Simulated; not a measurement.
# Ca6Ni2Sn7, PBE: a self-consistent calculation at fixed positions

Program: an electronic-structure code (development build), plane waves with its own PAW datasets. The cell is a known structure type with other elements put in, then strained and with its atoms displaced. It was generated, and needn't be a real material.

## Input

Lengths are in Å, energies in eV and positions fractional. Keys for the starting density, mixing and convergence are left out.

```yaml
crystal:
  lattice:
    - [-0.001465, 4.614062, 0.045708]
    - [7.095901, -2.309319, 0.016675]
    - [0.786303, -0.123921, -12.576815]
  atoms:
    - { symbol: Ca, position: [0.643495, 0.273986, 0.995808] }
    - { symbol: Ca, position: [0.369598, 0.729898, 0.00725] }
    - { symbol: Ca, position: [0.460935, 0.921561, 0.702972] }
    - { symbol: Ca, position: [0.539811, 0.07431, 0.300686] }
    - { symbol: Ca, position: [0.196298, 0.390404, 0.705028] }
    - { symbol: Ca, position: [0.800908, 0.611944, 0.294302] }
    - { symbol: Ni, position: [0.819449, 0.664204, 0.611627] }
    - { symbol: Ni, position: [0.166271, 0.342233, 0.391327] }
    - { symbol: Sn, position: [0.831305, 0.6388, 0.821453] }
    - { symbol: Sn, position: [0.190032, 0.368657, 0.177017] }
    - { symbol: Sn, position: [0.015751, 0.02308, 0.880615] }
    - { symbol: Sn, position: [0.987721, 0.977054, 0.117717] }
    - { symbol: Sn, position: [0.653387, 0.317854, 0.519493] }
    - { symbol: Sn, position: [0.333914, 0.683119, 0.482453] }
    - { symbol: Sn, position: [0.99967, 0.999848, 0.501574] }
kpoints:
  mp_grid: { grid: [4, 3, 2], shift: [0.5, 0.5, 0.5] }
magnetization:
  spin_polarized: false
scf:
  occupations: { method: fermi_dirac }
  lower_state_search: "off"
hamiltonian:
  pseudopotentials: { kind: paw }
  xc: pbe
basis:
  ecutwfc: 420
```

## Result

- Free energy: -64758.6351 eV per cell, -4317.2423 eV per atom (its zero depends on the PAW datasets)
- Energy extrapolated to zero smearing: -64758.5192 eV per cell
- Valence electrons: 194
- k-points at the start of the run: 12
- Spin: not polarised

Electrons near each atom are the smooth valence density's integral over a sphere (radii in Å: Ca 1.40, Ni 1.38, Sn 1.40). The spheres may overlap, only waves up to 11 Å⁻¹ are summed, and the values aren't ionic charges.

| Atom | Electrons |
|---|---|
| Ca 1 | 8.40 |
| Ca 2 | 8.40 |
| Ca 3 | 8.42 |
| Ca 4 | 8.40 |
| Ca 5 | 8.40 |
| Ca 6 | 8.40 |
| Ni 7 | 17.48 |
| Ni 8 | 17.45 |
| Sn 9 | 12.34 |
| Sn 10 | 12.33 |
| Sn 11 | 12.33 |
| Sn 12 | 12.32 |
| Sn 13 | 12.23 |
| Sn 14 | 12.24 |
| Sn 15 | 12.22 |

Long-wave Fourier components of the smooth valence density, as its integral over the cell times exp(-iG·r), in electrons:

| h k l | d, Å | Re | Im |
|---|---|---|---|
| 0 0 1 | 12.579 | -27.8 | 0.58 |
| 0 1 0 | 7.084 | -8.02 | 1.12 |
| 0 1 1 | 6.328 | -7.32 | 0.61 |
| 0 0 2 | 6.290 | 17.7 | -0.84 |
| 0 1 -1 | 6.028 | 44.8 | -0.67 |
| 0 1 2 | 4.842 | 18.8 | -0.73 |
| 0 1 -2 | 4.576 | -5.65 | -1.18 |
| 1 0 0 | 4.387 | 25.1 | -0.16 |
| 1 -1 0 | 4.386 | 25.8 | 0.54 |
| 0 0 3 | 4.193 | -12.0 | -0.99 |
| 1 -1 -1 | 4.189 | -18.9 | -1.11 |
| 1 0 -1 | 4.144 | 21.6 | -0.68 |
| 1 0 1 | 4.141 | -17.0 | 0.57 |
| 1 -1 1 | 4.095 | 20.8 | 0.04 |

This state isn't known to be the ground state.
